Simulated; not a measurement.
# F8Cd2Sr2, LDA with spin-orbit coupling: a self-consistent calculation at fixed positions

Program: an electronic-structure code (development build), plane waves with its own PAW datasets. The cell is a known structure type with other elements put in, at an estimated volume. It was generated, and needn't be a real material.

## Input

Lengths are in Å, energies in eV and positions fractional. Keys for the starting density, mixing and convergence are left out.

```yaml
crystal:
  lattice:
    - [-6.043554, 0.0, 0.0]
    - [0.0, 0.0, 4.392298]
    - [0.0, 7.703615, 2.196149]
  atoms:
    - { symbol: F, position: [0.9926, 0.0799, 0.8402] }
    - { symbol: F, position: [0.4926, 0.9201, 0.1598] }
    - { symbol: F, position: [0.2764, 0.669, 0.662] }
    - { symbol: F, position: [0.7764, 0.331, 0.338] }
    - { symbol: Cd, position: [0.99884, 0.58647, 0.82706] }
    - { symbol: Cd, position: [0.49884, 0.41353, 0.17294] }
    - { symbol: Sr, position: [0.54, 0.15076, 0.69848] }
    - { symbol: Sr, position: [0.04, 0.84924, 0.30152] }
    - { symbol: F, position: [0.801, 0.6989, 0.6022] }
    - { symbol: F, position: [0.301, 0.3011, 0.3978] }
    - { symbol: F, position: [0.1645, 0.4689, 0.0622] }
    - { symbol: F, position: [0.6645, 0.5311, 0.9378] }
kpoints:
  mp_grid: { grid: [3, 4, 3], shift: [0.0, 0.0, 0.5] }
magnetization:
  noncollinear: true
  spin_orbit: true
scf:
  occupations: { method: methfessel_paxton, width: 0.0173 }
hamiltonian:
  pseudopotentials: { kind: paw_fr }
  xc: lda
basis:
  ecutwfc: 420
```

## Result

- Free energy: -29492.4172 eV per cell, -2457.7014 eV per atom (its zero depends on the PAW datasets)
- Energy extrapolated to zero smearing: -29492.4172 eV per cell
- Valence electrons: 116
- k-points at the start of the run: 14
- Spin: spinor wavefunctions, with every site's spin moment under 0.01 μB

Electrons near each atom are the smooth valence density's integral over a sphere (radii in Å: F 0.96, Cd 1.40, Sr 1.40). The spheres may overlap, only waves up to 11 Å⁻¹ are summed, and the values aren't ionic charges.

| Atom | Electrons |
|---|---|
| F 1 | 6.66 |
| F 2 | 6.66 |
| F 3 | 6.67 |
| F 4 | 6.67 |
| Cd 5 | 18.98 |
| Cd 6 | 18.98 |
| Sr 7 | 7.85 |
| Sr 8 | 7.85 |
| F 9 | 6.67 |
| F 10 | 6.67 |
| F 11 | 6.69 |
| F 12 | 6.69 |

Long-wave Fourier components of the smooth valence density, as its integral over the cell times exp(-iG·r), in electrons:

| h k l | d, Å | Re | Im |
|---|---|---|---|
| 0 0 1 | 7.704 | 13.6 | 0.00 |
| 1 0 1 | 4.755 | -4.67 | 26.0 |
| 1 0 -1 | 4.755 | 4.67 | -26.0 |
| 0 1 0 | 4.224 | -31.5 | 0.00 |
| 0 1 1 | 4.224 | -31.5 | 0.00 |
| 0 0 2 | 3.852 | -25.3 | 0.00 |
| 1 1 0 | 3.462 | -0.12 | 18.4 |
| 1 1 1 | 3.462 | 0.12 | -18.4 |
| 1 -1 0 | 3.462 | 0.12 | -18.4 |
| 1 -1 -1 | 3.462 | -0.12 | 18.4 |
| 0 1 2 | 3.338 | 4.09 | 0.00 |
| 0 1 -1 | 3.338 | 4.09 | 0.00 |
| 1 0 2 | 3.248 | -5.82 | 33.7 |
| 1 0 -2 | 3.248 | 5.82 | -33.7 |

This state isn't known to be the ground state.
